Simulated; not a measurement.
# KClO4, HSE06: a self-consistent calculation at fixed positions

Program: an electronic-structure code (development build), plane waves with its own PAW datasets. The cell is a known structure type with other elements put in, at an estimated volume. It was generated, and needn't be a real material.

## Input

Lengths are in Å, energies in eV and positions fractional. Keys for the starting density, mixing and convergence are left out.

```yaml
crystal:
  lattice:
    - [0.0, 3.875207, 3.875207]
    - [3.875207, 0.0, 3.875207]
    - [3.875207, 3.875207, 0.0]
  atoms:
    - { symbol: K, position: [0.5, 0.5, 0.5] }
    - { symbol: Cl, position: [0.0, 0.0, 0.0] }
    - { symbol: O, position: [0.127, 0.127, 0.127] }
    - { symbol: O, position: [0.619, 0.127, 0.127] }
    - { symbol: O, position: [0.127, 0.127, 0.619] }
    - { symbol: O, position: [0.127, 0.619, 0.127] }
kpoints:
  mp_grid: { grid: [2, 2, 2], shift: [0, 0, 0] }
magnetization:
  spin_polarized: false
scf:
  occupations: { method: cold, width: 0.0295 }
hamiltonian:
  pseudopotentials: { kind: paw }
  xc: hse06
basis:
  ecutwfc: 420
```

## Result

The hybrid ran on the mesh above. Its free energy and density were then corrected to a 4×4×4 mesh, by adding the change that a PBE run showed between the two meshes.

- Free energy: -4876.7119 eV per cell, -812.7853 eV per atom (its zero depends on the PAW datasets)
- Valence electrons: 40
- k-points at the start of the run: 3
- Spin: not polarised

Electrons near each atom are the smooth valence density's integral over a sphere (radii in Å: K 1.40, Cl 1.28, O 0.95). The spheres may overlap, only waves up to 11 Å⁻¹ are summed, and the values aren't ionic charges.

| Atom | Electrons |
|---|---|
| K 1 | 7.78 |
| Cl 2 | 7.28 |
| O 3 | 5.52 |
| O 4 | 5.52 |
| O 5 | 5.52 |
| O 6 | 5.52 |

Long-wave Fourier components of the smooth valence density, as its integral over the cell times exp(-iG·r), in electrons:

| h k l | d, Å | Re | Im |
|---|---|---|---|
| 0 0 1 | 4.475 | 5.17 | -7.72 |
| 0 1 0 | 4.475 | 5.17 | -7.72 |
| 1 0 0 | 4.475 | 5.17 | -7.72 |
| 1 1 1 | 4.475 | 5.17 | 7.72 |
| 0 1 1 | 3.875 | 9.75 | 0.00 |
| 1 0 1 | 3.875 | 9.75 | 0.00 |
| 1 1 0 | 3.875 | 9.75 | 0.00 |
| 0 1 -1 | 2.740 | 7.00 | 0.00 |
| 1 0 -1 | 2.740 | 7.00 | 0.00 |
| 1 1 2 | 2.740 | 7.00 | 0.00 |
| 1 2 1 | 2.740 | 7.00 | 0.00 |
| 1 -1 0 | 2.740 | 7.00 | 0.00 |
| 2 1 1 | 2.740 | 7.00 | 0.00 |
| 0 1 2 | 2.337 | -7.02 | -5.12 |

This state isn't known to be the ground state.
